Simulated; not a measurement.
# Si4O6Na2, PBE: a self-consistent calculation at fixed positions

Program: an electronic-structure code (development build), plane waves with its own PAW datasets. The cell is a known structure type with other elements put in, at an estimated volume. It was generated, and needn't be a real material.

## Input

Lengths are in Å, energies in eV and positions fractional. Keys for the starting density, mixing and convergence are left out.

```yaml
crystal:
  lattice:
    - [4.701464, 2.732093, 0.0]
    - [4.701464, -2.732093, 0.0]
    - [0.0, 0.0, -4.844474]
  atoms:
    - { symbol: Si, position: [0.019, 0.323, 0.0] }
    - { symbol: Si, position: [0.981, 0.677, 0.5] }
    - { symbol: Si, position: [0.677, 0.981, 0.0] }
    - { symbol: Si, position: [0.323, 0.019, 0.5] }
    - { symbol: O, position: [0.077, 0.373, 0.627] }
    - { symbol: O, position: [0.923, 0.627, 0.127] }
    - { symbol: O, position: [0.627, 0.923, 0.627] }
    - { symbol: O, position: [0.373, 0.077, 0.127] }
    - { symbol: O, position: [0.195, 0.805, 0.524] }
    - { symbol: O, position: [0.805, 0.195, 0.024] }
    - { symbol: Na, position: [0.343, 0.657, 0.025] }
    - { symbol: Na, position: [0.657, 0.343, 0.525] }
kpoints:
  mp_grid: { grid: [4, 4, 4], shift: [0.5, 0.5, 0.5] }
magnetization:
  spin_polarized: false
scf:
  occupations: { method: fermi_dirac, width: 0.0394 }
  lower_state_search: "off"
hamiltonian:
  pseudopotentials: { kind: paw }
  xc: pbe
basis:
  ecutwfc: 420
```

## Result

- Free energy: -8912.9420 eV per cell, -742.7452 eV per atom (its zero depends on the PAW datasets)
- Energy extrapolated to zero smearing: -8912.9259 eV per cell
- Valence electrons: 70
- k-points at the start of the run: 12
- Spin: not polarised

Electrons near each atom are the smooth valence density's integral over a sphere (radii in Å: Si 1.40, O 0.95, Na 1.40). The spheres may overlap, only waves up to 11 Å⁻¹ are summed, and the values aren't ionic charges.

| Atom | Electrons |
|---|---|
| Si 1 | 6.19 |
| Si 2 | 6.19 |
| Si 3 | 6.19 |
| Si 4 | 6.19 |
| O 5 | 5.98 |
| O 6 | 5.98 |
| O 7 | 5.98 |
| O 8 | 5.98 |
| O 9 | 5.96 |
| O 10 | 5.96 |
| Na 11 | 8.48 |
| Na 12 | 8.48 |

Long-wave Fourier components of the smooth valence density, as its integral over the cell times exp(-iG·r), in electrons:

| h k l | d, Å | Re | Im |
|---|---|---|---|
| 0 1 0 | 4.724 | -0.31 | 0.00 |
| 1 0 0 | 4.724 | -0.31 | 0.00 |
| 1 1 0 | 4.702 | 1.04 | 0.00 |
| 0 1 1 | 3.382 | 2.09 | 2.18 |
| 0 1 -1 | 3.382 | -2.09 | 2.18 |
| 1 0 1 | 3.382 | -2.09 | -2.18 |
| 1 0 -1 | 3.382 | 2.09 | -2.18 |
| 1 -1 0 | 2.732 | -17.2 | 0.00 |
| 1 2 0 | 2.719 | -10.5 | 0.00 |
| 2 1 0 | 2.719 | -10.5 | 0.00 |
| 0 0 2 | 2.422 | 19.8 | -20.9 |
| 1 -1 1 | 2.380 | -7.60 | 6.89 |
| 1 -1 -1 | 2.380 | 7.60 | 6.89 |
| 1 2 1 | 2.371 | -3.28 | 0.31 |

This state isn't known to be the ground state.
